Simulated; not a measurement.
# F8Sc2Li2, PBE: a self-consistent calculation at fixed positions

Program: an electronic-structure code (development build), plane waves with its own PAW datasets. The cell is strained, with displaced atoms. It was generated, and needn't be a real material.

## Input

Lengths are in Å, energies in eV and positions fractional. Keys for the starting density, mixing and convergence are left out.

```yaml
crystal:
  lattice:
    - [-0.035296, 5.076184, 0.00431]
    - [5.153764, -0.035296, 0.038436]
    - [2.520359, 2.516084, -4.863819]
  atoms:
    - { symbol: F, position: [0.132633, 0.376269, 0.901799] }
    - { symbol: F, position: [0.833482, 0.996249, 0.43412] }
    - { symbol: F, position: [0.479539, 0.737161, 0.91707] }
    - { symbol: F, position: [0.301886, 0.62459, 0.398778] }
    - { symbol: F, position: [0.84672, 0.632133, 0.109474] }
    - { symbol: F, position: [0.188239, 0.026093, 0.601549] }
    - { symbol: F, position: [0.522491, 0.232882, 0.074778] }
    - { symbol: F, position: [0.751043, 0.424301, 0.575121] }
    - { symbol: Sc, position: [0.852721, 0.663217, 0.726113] }
    - { symbol: Sc, position: [0.146402, 0.356698, 0.249594] }
    - { symbol: Li, position: [0.413204, 0.126683, 0.736379] }
    - { symbol: Li, position: [0.649683, 0.90033, 0.219928] }
kpoints:
  mp_grid: { grid: [4, 4, 4], shift: [0.0, 0.0, 0.0] }
magnetization:
  spin_polarized: false
scf:
  occupations: { method: fermi_dirac }
  lower_state_search: "off"
hamiltonian:
  pseudopotentials: { kind: paw }
  xc: pbe
basis:
  ecutwfc: 420
```

## Result

- Free energy: -11167.4657 eV per cell, -930.6221 eV per atom (its zero depends on the PAW datasets)
- Energy extrapolated to zero smearing: -11167.4657 eV per cell
- Valence electrons: 84
- k-points at the start of the run: 36
- Spin: not polarised

Electrons near each atom are the smooth valence density's integral over a sphere (radii in Å: F 0.96, Sc 1.40, Li 1.40). The spheres may overlap, only waves up to 11 Å⁻¹ are summed, and the values aren't ionic charges.

| Atom | Electrons |
|---|---|
| F 1 | 6.73 |
| F 2 | 6.81 |
| F 3 | 6.80 |
| F 4 | 6.73 |
| F 5 | 6.74 |
| F 6 | 6.75 |
| F 7 | 6.76 |
| F 8 | 6.77 |
| Sc 9 | 10.15 |
| Sc 10 | 9.85 |
| Li 11 | 3.57 |
| Li 12 | 3.79 |

Long-wave Fourier components of the smooth valence density, as its integral over the cell times exp(-iG·r), in electrons:

| h k l | d, Å | Re | Im |
|---|---|---|---|
| 0 0 1 | 4.885 | -1.39 | 0.21 |
| 0 1 0 | 4.587 | -12.2 | 1.27 |
| 0 1 1 | 4.529 | -14.2 | 0.34 |
| 1 0 0 | 4.508 | 5.38 | 1.14 |
| 1 0 1 | 4.501 | -12.5 | -0.67 |
| 1 -1 0 | 3.641 | 4.61 | 0.70 |
| 1 1 1 | 3.591 | -3.78 | 0.99 |
| 1 -1 1 | 2.933 | 11.9 | 2.58 |
| 1 1 0 | 2.910 | -14.0 | -1.55 |
| 1 -1 -1 | 2.906 | -14.4 | 0.50 |
| 1 1 2 | 2.877 | 11.5 | 5.57 |
| 0 1 -1 | 2.772 | -3.20 | -2.00 |
| 1 0 -1 | 2.743 | -5.39 | -1.53 |
| 1 0 2 | 2.739 | 5.51 | 0.73 |

This state isn't known to be the ground state.
